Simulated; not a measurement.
# W4Lu2, PBEsol: a self-consistent calculation at fixed positions

Program: an electronic-structure code (development build), plane waves with its own PAW datasets. The cell is a known structure type with other elements put in, then strained and with its atoms displaced. It was generated, and needn't be a real material.

## Input

Lengths are in Å, energies in eV and positions fractional. Keys for the starting density, mixing and convergence are left out.

```yaml
crystal:
  lattice:
    - [0.028167, 4.044138, 3.874461]
    - [3.989626, 0.019276, 3.883352]
    - [3.942175, 4.005577, 0.066727]
  atoms:
    - { symbol: W, position: [0.673255, 0.584009, 0.637513] }
    - { symbol: W, position: [0.129439, 0.641997, 0.622354] }
    - { symbol: W, position: [0.60675, 0.649171, 0.092044] }
    - { symbol: W, position: [0.667359, 0.107413, 0.596061] }
    - { symbol: Lu, position: [0.986468, 0.965891, 0.99648] }
    - { symbol: Lu, position: [0.245802, 0.245749, 0.281778] }
kpoints:
  mp_grid: { grid: [4, 4, 4], shift: [0.0, 0.5, 0.0] }
magnetization:
  spin_polarized: false
scf:
  occupations: { method: gaussian, width: 0.2949 }
  lower_state_search: "off"
hamiltonian:
  pseudopotentials: { kind: paw }
  xc: pbesol
basis:
  ecutwfc: 420
```

## Result

- Free energy: -70247.2576 eV per cell, -11707.8763 eV per atom (its zero depends on the PAW datasets)
- Energy extrapolated to zero smearing: -70247.1163 eV per cell
- Valence electrons: 106
- k-points at the start of the run: 32
- Spin: not polarised

Electrons near each atom are the smooth valence density's integral over a sphere (radii in Å: W 1.40, Lu 1.40). The spheres may overlap, only waves up to 11 Å⁻¹ are summed, and the values aren't ionic charges.

| Atom | Electrons |
|---|---|
| W 1 | 12.52 |
| W 2 | 12.51 |
| W 3 | 12.54 |
| W 4 | 12.50 |
| Lu 5 | 22.98 |
| Lu 6 | 22.96 |

Long-wave Fourier components of the smooth valence density, as its integral over the cell times exp(-iG·r), in electrons:

| h k l | d, Å | Re | Im |
|---|---|---|---|
| 1 1 1 | 4.590 | 9.62 | 11.0 |
| 0 1 0 | 4.559 | 7.31 | -1.08 |
| 1 0 0 | 4.544 | 10.3 | -1.82 |
| 0 0 1 | 4.485 | 2.59 | -4.55 |
| 1 0 1 | 4.015 | -7.24 | 5.78 |
| 0 1 1 | 3.951 | -2.71 | 7.78 |
| 1 1 0 | 3.845 | 1.10 | 4.53 |
| 1 -1 0 | 2.823 | 32.2 | -2.02 |
| 1 1 2 | 2.809 | 31.5 | -0.47 |
| 2 1 1 | 2.798 | 31.7 | 8.56 |
| 1 2 1 | 2.783 | 30.4 | 3.29 |
| 0 1 -1 | 2.756 | 31.9 | 10.9 |
| 1 0 -1 | 2.729 | 31.2 | 1.31 |
| 2 1 2 | 2.419 | 15.3 | -14.9 |

This state isn't known to be the ground state.
